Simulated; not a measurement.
# NbPt3, PBEsol: a self-consistent calculation at fixed positions

Program: an electronic-structure code (development build), plane waves with its own PAW datasets. The cell is a known structure type with other elements put in, at an estimated volume. It was generated, and needn't be a real material.

## Input

Lengths are in Å, energies in eV and positions fractional. Keys for the starting density, mixing and convergence are left out.

```yaml
crystal:
  lattice:
    - [0.0, 3.917956, 0.0]
    - [3.917956, 0.0, 0.0]
    - [1.958978, 1.958978, -3.979819]
  atoms:
    - { symbol: Nb, position: [0.0, 0.0, 0.0] }
    - { symbol: Pt, position: [0.75, 0.25, 0.5] }
    - { symbol: Pt, position: [0.25, 0.75, 0.5] }
    - { symbol: Pt, position: [0.5, 0.5, 0.0] }
kpoints:
  mp_grid: { grid: [5, 5, 5], shift: [0.0, 0.0, 0.5] }
magnetization:
  spin_polarized: false
scf:
  occupations: { method: fermi_dirac, width: 0.014 }
  lower_state_search: "off"
hamiltonian:
  pseudopotentials: { kind: paw }
  xc: pbesol
basis:
  ecutwfc: 420
```

## Result

- Free energy: -41649.6297 eV per cell, -10412.4074 eV per atom (its zero depends on the PAW datasets)
- Energy extrapolated to zero smearing: -41649.6281 eV per cell
- Valence electrons: 67
- k-points at the start of the run: 18
- Spin: not polarised

Electrons near each atom are the smooth valence density's integral over a sphere (radii in Å: Nb 1.40, Pt 1.40). The spheres may overlap, only waves up to 11 Å⁻¹ are summed, and the values aren't ionic charges.

| Atom | Electrons |
|---|---|
| Nb 1 | 11.42 |
| Pt 2 | 17.21 |
| Pt 3 | 17.21 |
| Pt 4 | 17.23 |

Long-wave Fourier components of the smooth valence density, as the integral over the cell of the density times exp(-iG·r), in electrons:

| h k l | d, Å | Re | Im |
|---|---|---|---|
| 0 0 1 | 3.980 | -4.61 | 0.00 |
| 0 1 0 | 3.515 | -4.46 | 0.00 |
| 0 1 1 | 3.515 | -4.46 | 0.00 |
| 1 0 0 | 3.515 | -4.46 | 0.00 |
| 1 0 1 | 3.515 | -4.46 | 0.00 |
| 1 1 1 | 2.770 | -3.90 | 0.00 |
| 1 -1 0 | 2.770 | -3.90 | 0.00 |
| 1 1 0 | 2.274 | 28.0 | 0.00 |
| 1 1 2 | 2.274 | 28.0 | 0.00 |
| 1 -1 1 | 2.274 | 28.0 | 0.00 |
| 1 -1 -1 | 2.274 | 28.0 | 0.00 |
| 0 1 -1 | 2.197 | -3.10 | 0.00 |
| 1 0 -1 | 2.197 | -3.10 | 0.00 |
| 0 1 2 | 2.197 | -3.10 | 0.00 |

This state isn't known to be the ground state.
